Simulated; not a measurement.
# O, HSE06: a self-consistent calculation at fixed positions

Program: an electronic-structure code (development build), plane waves with its own PAW datasets. The system is an isolated atom, molecule or cluster in a periodic box.

## Input

Lengths are in Å, energies in eV and positions fractional. Keys for the starting density, mixing and convergence are left out.

```yaml
crystal:
  lattice:
    - [11.089747, 0.0, 0.0]
    - [0.0, 10.898475, 0.0]
    - [0.0, 0.0, 11.148568]
  atoms:
    - { symbol: O, position: [0.5, 0.5, 0.5], spin: 2.0 }
kpoints:
  mp_grid: { grid: [1, 1, 1], shift: [0, 0, 0] }
magnetization:
  spin_polarized: true
scf:
  occupations: { method: gaussian, width: 0.1808 }
hamiltonian:
  pseudopotentials: { kind: paw }
  xc: hse06
basis:
  ecutwfc: 420
```

## Result

- Free energy: -561.9549 eV per cell, -561.9549 eV per atom (its zero depends on the PAW datasets)
- Valence electrons: 6
- k-points at the start of the run: 1
- Spin: collinear
- Total spin moment of the cell: about 2.0 μB

Electrons near each atom are the smooth valence density's integral over a sphere (radii in Å: O 0.95). The spheres may overlap, only waves up to 11 Å⁻¹ are summed, and the values aren't ionic charges. The spin moments are the program's own, from other spheres that don't overlap.

| Atom | Electrons | Spin moment, μB |
|---|---|---|
| O 1 | 5.04 | 2.00 |

Long-wave Fourier components of the smooth valence density, as its integral over the cell times exp(-iG·r), in electrons:

| h k l | d, Å | Re | Im |
|---|---|---|---|
| 0 0 1 | 11.149 | -5.85 | 0.00 |
| 1 0 0 | 11.090 | -5.81 | 0.00 |
| 0 1 0 | 10.899 | -5.84 | 0.00 |
| 1 0 1 | 7.862 | 5.66 | 0.00 |
| 1 0 -1 | 7.862 | 5.66 | 0.00 |
| 0 1 1 | 7.793 | 5.70 | 0.00 |
| 0 1 -1 | 7.793 | 5.70 | 0.00 |
| 1 1 0 | 7.773 | 5.66 | 0.00 |
| 1 -1 0 | 7.773 | 5.66 | 0.00 |
| 1 1 1 | 6.376 | -5.52 | 0.00 |
| 1 1 -1 | 6.376 | -5.52 | 0.00 |
| 1 -1 1 | 6.376 | -5.52 | 0.00 |
| 1 -1 -1 | 6.376 | -5.52 | 0.00 |
| 0 0 2 | 5.574 | 5.42 | 0.00 |

This state isn't known to be the ground state.
